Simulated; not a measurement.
# Na2O2HgBe2S4Co4, r2SCAN: a self-consistent calculation at fixed positions

Program: an electronic-structure code (development build), plane waves with its own PAW datasets. The cell is a stack of two films. It was generated, and needn't be a real material.

## Input

Lengths are in Å, energies in eV and positions fractional. Keys for the starting density, mixing and convergence are left out.

```yaml
crystal:
  lattice:
    - [6.598307, -0.024674, 0.032279]
    - [2.050344, -4.834853, 0.185976]
    - [0.035247, -0.269348, 7.524313]
  atoms:
    - { symbol: Na, position: [0.199414, 0.814565, 0.184133] }
    - { symbol: Na, position: [0.526142, 0.135039, 0.134589] }
    - { symbol: O, position: [0.547229, 0.592644, 0.160892] }
    - { symbol: O, position: [0.192667, 0.274886, 0.170589] }
    - { symbol: Hg, position: [0.833137, 0.456755, 0.161878] }
    - { symbol: Be, position: [0.137192, 0.888986, 0.635377] }
    - { symbol: Be, position: [0.928617, 0.058689, 0.947162] }
    - { symbol: S, position: [0.019971, 0.165508, 0.393674] }
    - { symbol: S, position: [0.348996, 0.602203, 0.542054] }
    - { symbol: S, position: [0.161301, 0.092107, 0.857335] }
    - { symbol: S, position: [0.885069, 0.848064, 0.708098] }
    - { symbol: Co, position: [0.470125, 0.096376, 0.562976] }
    - { symbol: Co, position: [0.929738, 0.626308, 0.383923] }
    - { symbol: Co, position: [0.770159, 0.429432, 0.692775] }
    - { symbol: Co, position: [0.240493, 0.498075, 0.893014] }
kpoints:
  mp_grid: { grid: [3, 4, 3], shift: [0.0, 0.0, 0.0] }
magnetization:
  spin_polarized: false
scf:
  occupations: { method: gaussian, width: 0.18 }
  lower_state_search: "off"
hamiltonian:
  pseudopotentials: { kind: paw }
  xc: r2scan
basis:
  ecutwfc: 500
```

## Result

- Free energy: -42262.0590 eV per cell, -2817.4706 eV per atom (its zero depends on the PAW datasets)
- Energy extrapolated to zero smearing: -42261.9014 eV per cell
- Valence electrons: 146
- k-points at the start of the run: 19
- Spin: not polarised

Electrons near each atom are the smooth valence density's integral over a sphere (radii in Å: Na 1.40, O 0.95, Hg 1.40, Be 1.31, S 1.32, Co 1.39). The spheres may overlap, only waves up to 11 Å⁻¹ are summed, and the values aren't ionic charges.

| Atom | Electrons |
|---|---|
| Na 1 | 8.65 |
| Na 2 | 8.49 |
| O 3 | 5.81 |
| O 4 | 5.57 |
| Hg 5 | 19.62 |
| Be 6 | 3.37 |
| Be 7 | 2.49 |
| S 8 | 5.59 |
| S 9 | 5.43 |
| S 10 | 5.63 |
| S 11 | 5.45 |
| Co 12 | 15.95 |
| Co 13 | 16.73 |
| Co 14 | 16.01 |
| Co 15 | 16.14 |

Long-wave Fourier components of the smooth valence density, as its integral over the cell times exp(-iG·r), in electrons:

| h k l | d, Å | Re | Im |
|---|---|---|---|
| 0 0 1 | 7.509 | -2.32 | -9.98 |
| 1 0 0 | 6.064 | 12.0 | 2.78 |
| 0 1 0 | 4.818 | -32.7 | -9.41 |
| 1 1 0 | 4.806 | -18.5 | -6.18 |
| 1 0 -1 | 4.763 | -3.11 | -3.09 |
| 1 0 1 | 4.673 | 6.90 | -23.6 |
| 0 1 1 | 4.195 | -4.81 | -0.22 |
| 1 1 1 | 4.156 | 1.84 | 7.93 |
| 1 1 -1 | 3.948 | 23.5 | -10.0 |
| 0 1 -1 | 3.928 | -20.4 | -8.55 |
| 0 0 2 | 3.755 | -12.6 | -22.9 |
| 1 0 -2 | 3.220 | -33.5 | -42.1 |
| 1 -1 0 | 3.207 | -24.6 | -30.8 |
| 2 1 0 | 3.196 | 30.7 | -19.2 |

This state isn't known to be the ground state.
